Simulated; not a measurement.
# BaTiO3, r2SCAN +U: a self-consistent calculation at fixed positions

Program: an electronic-structure code (development build), plane waves with its own PAW datasets. The cell matches entry 9015616 of the Crystallography Open Database, at 0.967 times its volume per atom.

## Input

Lengths are in Å, energies in eV and positions fractional. Keys for the starting density, mixing and convergence are left out.

```yaml
crystal:
  lattice:
    - [3.95948021, 0.0, 0.0]
    - [0.01084938, 3.95946043, 0.0]
    - [0.01084938, 0.01081971, 3.95945054]
  atoms:
    - { symbol: Ba, position: [0.0, 0.0, 0.0] }
    - { symbol: Ti, position: [0.4847, 0.4847, 0.4847] }
    - { symbol: O, position: [0.5088, 0.5088, 0.0183] }
    - { symbol: O, position: [0.0183, 0.5088, 0.5088] }
    - { symbol: O, position: [0.5088, 0.0183, 0.5088] }
kpoints:
  mp_grid: { grid: [5, 5, 5], shift: [0.0, 0.0, 0.0] }
magnetization:
  spin_polarized: false
scf:
  occupations: { method: fermi_dirac }
  lower_state_search: "off"
hamiltonian:
  pseudopotentials: { kind: paw }
  xc: r2scan
  hubbard:
    projectors: all-electron-ortho-atomic
    sites: [{ species: Ti, l: d, u_eff: 6.44 }]
basis:
  ecutwfc: 500
```

## Result

- Free energy: -10178.3347 eV per cell, -2035.6669 eV per atom (its zero depends on the PAW datasets)
- Energy extrapolated to zero smearing: -10178.3347 eV per cell
- Valence electrons: 40
- k-points at the start of the run: 19
- Spin: not polarised

Electrons near each atom are the smooth valence density's integral over a sphere (radii in Å: Ba 1.40, Ti 1.40, O 0.95). The spheres may overlap, only waves up to 11 Å⁻¹ are summed, and the values aren't ionic charges.

| Atom | Electrons |
|---|---|
| Ba 1 | 7.47 |
| Ti 2 | 11.94 |
| O 3 | 5.82 |
| O 4 | 5.82 |
| O 5 | 5.82 |

Eigenvalues of the Hubbard occupation matrices (for one spin):

- Ti 2 3d: 0.15 0.15 0.15 0.28 0.28

Long-wave Fourier components of the smooth valence density, as its integral over the cell times exp(-iG·r), in electrons:

| h k l | d, Å | Re | Im |
|---|---|---|---|
| 0 0 1 | 3.959 | -8.41 | -0.85 |
| 1 0 0 | 3.959 | -8.41 | -0.85 |
| 0 1 0 | 3.959 | -8.41 | -0.85 |
| 0 1 1 | 2.804 | 5.27 | 2.33 |
| 1 0 1 | 2.804 | 5.27 | 2.33 |
| 1 1 0 | 2.804 | 5.27 | 2.33 |
| 0 1 -1 | 2.796 | 5.27 | 0.00 |
| 1 0 -1 | 2.796 | 5.27 | 0.00 |
| 1 -1 0 | 2.796 | 5.27 | 0.00 |
| 1 1 1 | 2.292 | 7.09 | -4.10 |
| 1 -1 1 | 2.284 | 7.09 | -1.37 |
| 1 1 -1 | 2.284 | 7.09 | -1.37 |
| 1 -1 -1 | 2.284 | 7.09 | 1.37 |
| 0 0 2 | 1.980 | 14.4 | -0.50 |

This state isn't known to be the ground state.
